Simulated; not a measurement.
# Yb2Cu2As2, a composed functional: a self-consistent calculation at fixed positions

Program: an electronic-structure code (development build), plane waves with its own PAW datasets. The cell is a known structure type with other elements put in, at an estimated volume. It was generated, and needn't be a real material.

## Input

Lengths are in Å, energies in eV and positions fractional. Keys for the starting density, mixing and convergence are left out.

```yaml
crystal:
  lattice:
    - [2.1480209, 3.72047591, 0.0]
    - [-2.1480209, 3.72047591, 0.0]
    - [0.0, 0.0, 7.4374576]
  atoms:
    - { symbol: Yb, position: [0.0, 0.0, 0.0] }
    - { symbol: Yb, position: [0.0, 0.0, 0.5] }
    - { symbol: Cu, position: [0.3333, 0.3334, 0.25] }
    - { symbol: Cu, position: [0.6666, 0.6667, 0.75] }
    - { symbol: As, position: [0.3333, 0.3334, 0.75] }
    - { symbol: As, position: [0.6666, 0.6667, 0.25] }
kpoints:
  mp_grid: { grid: [5, 5, 3], shift: [0.0, 0.0, 0.5] }
magnetization:
  spin_polarized: false
scf:
  occupations: { method: fermi_dirac, width: 0.0359 }
  lower_state_search: "off"
hamiltonian:
  pseudopotentials: { kind: paw }
  xc: { exchange: b88, correlation: pbe }
basis:
  ecutwfc: 420
```

## Result

- Free energy: -50664.0083 eV per cell, -8444.0014 eV per atom (its zero depends on the PAW datasets)
- Energy extrapolated to zero smearing: -50663.9944 eV per cell
- Valence electrons: 116
- k-points at the start of the run: 18
- Spin: not polarised

Electrons near each atom are the smooth valence density's integral over a sphere (radii in Å: Yb 1.40, Cu 1.40, As 1.40). The spheres may overlap, only waves up to 11 Å⁻¹ are summed, and the values aren't ionic charges.

| Atom | Electrons |
|---|---|
| Yb 1 | 22.05 |
| Yb 2 | 22.05 |
| Cu 3 | 18.56 |
| Cu 4 | 18.56 |
| As 5 | 14.23 |
| As 6 | 14.23 |

Long-wave Fourier components of the smooth valence density, as its integral over the cell times exp(-iG·r), in electrons:

| h k l | d, Å | Re | Im |
|---|---|---|---|
| 0 1 0 | 3.720 | 9.44 | 0.01 |
| 1 0 0 | 3.720 | 9.44 | -0.01 |
| 1 1 0 | 3.720 | 9.45 | 0.00 |
| 0 0 2 | 3.719 | -17.7 | 0.00 |
| 0 1 1 | 3.327 | -7.70 | 0.00 |
| 0 1 -1 | 3.327 | 7.70 | 0.00 |
| 1 0 1 | 3.327 | -7.70 | 0.00 |
| 1 0 -1 | 3.327 | 7.70 | 0.00 |
| 1 1 1 | 3.327 | 7.70 | 0.00 |
| 1 1 -1 | 3.327 | -7.70 | 0.00 |
| 0 1 2 | 2.630 | 53.0 | -0.01 |
| 0 1 -2 | 2.630 | 53.0 | -0.01 |
| 1 0 2 | 2.630 | 53.0 | 0.01 |
| 1 0 -2 | 2.630 | 53.0 | 0.01 |

This state isn't known to be the ground state.
